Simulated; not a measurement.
# Cs2Ag6Se4, PBE: a self-consistent calculation at fixed positions

Program: an electronic-structure code (development build), plane waves with its own PAW datasets. The cell is strained, with displaced atoms. It was generated, and needn't be a real material.

## Input

Lengths are in Å, energies in eV and positions fractional. Keys for the starting density, mixing and convergence are left out.

```yaml
crystal:
  lattice:
    - [-0.002577, 4.522521, -0.00654]
    - [8.476773, -2.266117, 0.013718]
    - [3.530572, 0.010338, -8.522507]
  atoms:
    - { symbol: Cs, position: [0.125843, 0.261663, 0.947287] }
    - { symbol: Cs, position: [0.89202, 0.748631, 0.033944] }
    - { symbol: Ag, position: [0.592545, 0.170064, 0.347686] }
    - { symbol: Ag, position: [0.442958, 0.839654, 0.622425] }
    - { symbol: Se, position: [0.541768, 0.004053, 0.767182] }
    - { symbol: Se, position: [0.466485, 0.958845, 0.246208] }
    - { symbol: Ag, position: [0.066773, 0.098987, 0.629263] }
    - { symbol: Ag, position: [0.933575, 0.865847, 0.386728] }
    - { symbol: Se, position: [0.231065, 0.416023, 0.292997] }
    - { symbol: Se, position: [0.806857, 0.631847, 0.672851] }
    - { symbol: Ag, position: [0.651337, 0.344468, 0.562376] }
    - { symbol: Ag, position: [0.357642, 0.626973, 0.427983] }
kpoints:
  mp_grid: { grid: [4, 3, 2], shift: [0.5, 0.0, 0.0] }
magnetization:
  spin_polarized: false
scf:
  occupations: { method: fermi_dirac }
  lower_state_search: "off"
hamiltonian:
  pseudopotentials: { kind: paw }
  xc: pbe
basis:
  ecutwfc: 420
```

## Result

- Free energy: -78764.9505 eV per cell, -6563.7459 eV per atom (its zero depends on the PAW datasets)
- Energy extrapolated to zero smearing: -78764.9484 eV per cell
- Valence electrons: 196
- k-points at the start of the run: 12
- Spin: not polarised

Electrons near each atom are the smooth valence density's integral over a sphere (radii in Å: Cs 1.40, Ag 1.40, Se 1.40). The spheres may overlap, only waves up to 11 Å⁻¹ are summed, and the values aren't ionic charges.

| Atom | Electrons |
|---|---|
| Cs 1 | 6.68 |
| Cs 2 | 6.70 |
| Ag 3 | 18.09 |
| Ag 4 | 18.20 |
| Se 5 | 15.26 |
| Se 6 | 15.23 |
| Ag 7 | 18.05 |
| Ag 8 | 18.14 |
| Se 9 | 14.89 |
| Se 10 | 14.93 |
| Ag 11 | 17.92 |
| Ag 12 | 18.04 |

Long-wave Fourier components of the smooth valence density, as the integral over the cell of the density times exp(-iG·r), in electrons:

| h k l | d, Å | Re | Im |
|---|---|---|---|
| 0 0 1 | 8.527 | -76.4 | -2.33 |
| 0 1 0 | 7.834 | 27.7 | 7.37 |
| 0 1 1 | 7.328 | -5.38 | 2.35 |
| 0 1 -1 | 4.910 | 4.53 | -12.0 |
| 0 1 2 | 4.543 | -20.8 | 0.25 |
| 1 -1 0 | 4.348 | -12.2 | 3.59 |
| 1 0 0 | 4.343 | -29.6 | 3.07 |
| 0 0 2 | 4.263 | -19.0 | -0.69 |
| 0 2 1 | 4.223 | 21.4 | -0.98 |
| 1 0 1 | 4.052 | -1.52 | 0.96 |
| 1 -1 -1 | 4.046 | -8.39 | -2.09 |
| 0 2 0 | 3.917 | 2.59 | 5.01 |
| 1 -1 1 | 3.721 | 12.3 | 5.87 |
| 1 0 -1 | 3.710 | 33.0 | -9.15 |

This state isn't known to be the ground state.
